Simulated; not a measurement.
# Bi2Cd2I2Se4, a composed functional: a self-consistent calculation at fixed positions

Program: an electronic-structure code (development build), plane waves with its own PAW datasets. The cell matches entry 4001496 of the Crystallography Open Database, at 1.024 times its volume per atom.

## Input

Lengths are in Å, energies in eV and positions fractional. Keys for the starting density, mixing and convergence are left out.

```yaml
crystal:
  lattice:
    - [0.0, 4.224705, 0.0]
    - [6.882782, -2.112352, 0.0]
    - [0.157771, 0.0, -10.271314]
  atoms:
    - { symbol: Bi, position: [0.28679, 0.57358, 0.31286] }
    - { symbol: Bi, position: [0.71321, 0.42642, 0.68714] }
    - { symbol: Cd, position: [0.0, 0.0, 0.5] }
    - { symbol: Cd, position: [0.0, 0.0, 0.0] }
    - { symbol: I, position: [0.36088, 0.72176, 0.9234] }
    - { symbol: I, position: [0.63912, 0.27824, 0.0766] }
    - { symbol: Se, position: [0.92128, 0.84256, 0.25835] }
    - { symbol: Se, position: [0.07872, 0.15744, 0.74165] }
    - { symbol: Se, position: [0.35803, 0.71606, 0.55798] }
    - { symbol: Se, position: [0.64197, 0.28394, 0.44202] }
kpoints:
  mp_grid: { grid: [3, 2, 1], shift: [0, 0, 0] }
magnetization:
  spin_polarized: false
scf:
  occupations: { method: fermi_dirac }
hamiltonian:
  pseudopotentials: { kind: paw }
  xc: { exchange: pbe, correlation: pbe, exx: { coeff: 0.241 } }
basis:
  ecutwfc: 420
```

## Result

The hybrid ran on the mesh above. Its free energy and density were then corrected to a 5×3×2 mesh, by adding the change that a PBE run showed between the two meshes.

- Free energy: -78228.9478 eV per cell, -7822.8948 eV per atom (its zero depends on the PAW datasets)
- Valence electrons: 168
- k-points at the start of the run: 4
- Spin: not polarised

Electrons near each atom are the smooth valence density's integral over a sphere (radii in Å: Bi 1.40, Cd 1.40, I 1.40, Se 1.40). The spheres may overlap, only waves up to 11 Å⁻¹ are summed, and the values aren't ionic charges.

| Atom | Electrons |
|---|---|
| Bi 1 | 12.61 |
| Bi 2 | 12.61 |
| Cd 3 | 18.58 |
| Cd 4 | 18.55 |
| I 5 | 15.10 |
| I 6 | 15.10 |
| Se 7 | 15.00 |
| Se 8 | 15.00 |
| Se 9 | 15.00 |
| Se 10 | 15.00 |

Long-wave Fourier components of the smooth valence density, as its integral over the cell times exp(-iG·r), in electrons:

| h k l | d, Å | Re | Im |
|---|---|---|---|
| 0 0 1 | 10.271 | -12.5 | 0.00 |
| 0 1 0 | 6.882 | 18.0 | 0.00 |
| 0 1 1 | 5.758 | 19.2 | 0.00 |
| 0 1 -1 | 5.677 | -1.98 | 0.00 |
| 0 0 2 | 5.136 | 27.1 | 0.00 |
| 0 1 2 | 4.147 | 11.4 | 0.00 |
| 0 1 -2 | 4.086 | 36.0 | 0.00 |
| 1 0 0 | 4.039 | 17.2 | 0.00 |
| 1 -1 0 | 4.039 | 17.2 | 0.00 |
| 1 0 1 | 3.764 | 11.3 | 0.00 |
| 1 -1 -1 | 3.764 | 11.3 | 0.00 |
| 1 -1 1 | 3.753 | -8.56 | 0.00 |
| 1 0 -1 | 3.753 | -8.56 | 0.00 |
| 0 2 0 | 3.441 | -12.2 | 0.00 |

This state isn't known to be the ground state.
